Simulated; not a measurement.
# Ta2K4S8Ag2, r2SCAN: a self-consistent calculation at fixed positions

Program: an electronic-structure code (development build), plane waves with its own PAW datasets. The cell is a known structure type with other elements put in, at an estimated volume, with no exact symmetry. It was generated, and needn't be a real material.

## Input

Lengths are in Å, energies in eV and positions fractional. Keys for the starting density, mixing and convergence are left out.

```yaml
crystal:
  lattice:
    - [-5.77903376, 0.00572667, -0.00892358]
    - [2.90655806, 0.01154921, 11.09095151]
    - [2.88314304, 6.45535994, 0.01286153]
  atoms:
    - { symbol: Ta, position: [0.366872, 0.7505, 0.734896] }
    - { symbol: Ta, position: [0.639569, 0.253826, 0.252593] }
    - { symbol: K, position: [0.551086, 0.108859, 0.761654] }
    - { symbol: K, position: [0.18625, 0.378901, 0.754245] }
    - { symbol: K, position: [0.429658, 0.894361, 0.22864] }
    - { symbol: K, position: [0.796948, 0.620462, 0.239841] }
    - { symbol: S, position: [0.237594, 0.129541, 0.029799] }
    - { symbol: S, position: [0.880743, 0.127399, 0.442677] }
    - { symbol: S, position: [0.578507, 0.378107, 0.467443] }
    - { symbol: S, position: [0.810729, 0.367061, 0.051516] }
    - { symbol: S, position: [0.751129, 0.869008, 0.955896] }
    - { symbol: S, position: [0.123932, 0.87262, 0.544998] }
    - { symbol: S, position: [0.469648, 0.628198, 0.556161] }
    - { symbol: S, position: [0.206847, 0.638627, 0.94807] }
    - { symbol: Ag, position: [0.859209, 0.763664, 0.73768] }
    - { symbol: Ag, position: [0.111033, 0.237444, 0.238587] }
kpoints:
  mp_grid: { grid: [4, 2, 3], shift: [0.0, 0.5, 0.0] }
magnetization:
  spin_polarized: false
scf:
  occupations: { method: fermi_dirac }
  lower_state_search: "off"
hamiltonian:
  pseudopotentials: { kind: paw }
  xc: r2scan
basis:
  ecutwfc: 500
```

## Result

- Free energy: -48531.1938 eV per cell, -3033.1996 eV per atom (its zero depends on the PAW datasets)
- Energy extrapolated to zero smearing: -48531.1938 eV per cell
- Valence electrons: 148
- k-points at the start of the run: 12
- Spin: not polarised

Electrons near each atom are the smooth valence density's integral over a sphere (radii in Å: Ta 1.40, K 1.40, S 1.32, Ag 1.40). The spheres may overlap, only waves up to 11 Å⁻¹ are summed, and the values aren't ionic charges.

| Atom | Electrons |
|---|---|
| Ta 1 | 11.70 |
| Ta 2 | 11.58 |
| K 3 | 7.83 |
| K 4 | 7.82 |
| K 5 | 7.83 |
| K 6 | 7.82 |
| S 7 | 5.41 |
| S 8 | 5.53 |
| S 9 | 5.34 |
| S 10 | 5.55 |
| S 11 | 5.48 |
| S 12 | 5.55 |
| S 13 | 5.49 |
| S 14 | 5.49 |
| Ag 15 | 18.33 |
| Ag 16 | 18.27 |

Long-wave Fourier components of the smooth valence density, as the integral over the cell of the density times exp(-iG·r), in electrons:

| h k l | d, Å | Re | Im |
|---|---|---|---|
| 0 1 0 | 11.086 | 3.87 | 0.18 |
| 0 0 1 | 6.458 | 1.11 | 0.84 |
| 0 1 1 | 5.587 | -41.4 | -2.85 |
| 0 1 -1 | 5.574 | 44.0 | -2.79 |
| 0 2 0 | 5.543 | -51.6 | 0.76 |
| 1 -1 0 | 5.138 | 4.66 | 1.90 |
| 1 0 0 | 5.133 | 2.92 | 2.92 |
| 1 -1 -1 | 5.133 | -2.56 | -0.47 |
| 1 0 -1 | 5.124 | 1.48 | 0.79 |
| 1 -2 -1 | 4.299 | -14.3 | -2.14 |
| 1 -2 0 | 4.299 | -12.2 | -3.03 |
| 1 1 0 | 4.292 | -10.1 | -5.16 |
| 1 1 -1 | 4.284 | 12.8 | 2.45 |
| 0 2 1 | 4.212 | -4.54 | -1.07 |

This state isn't known to be the ground state.
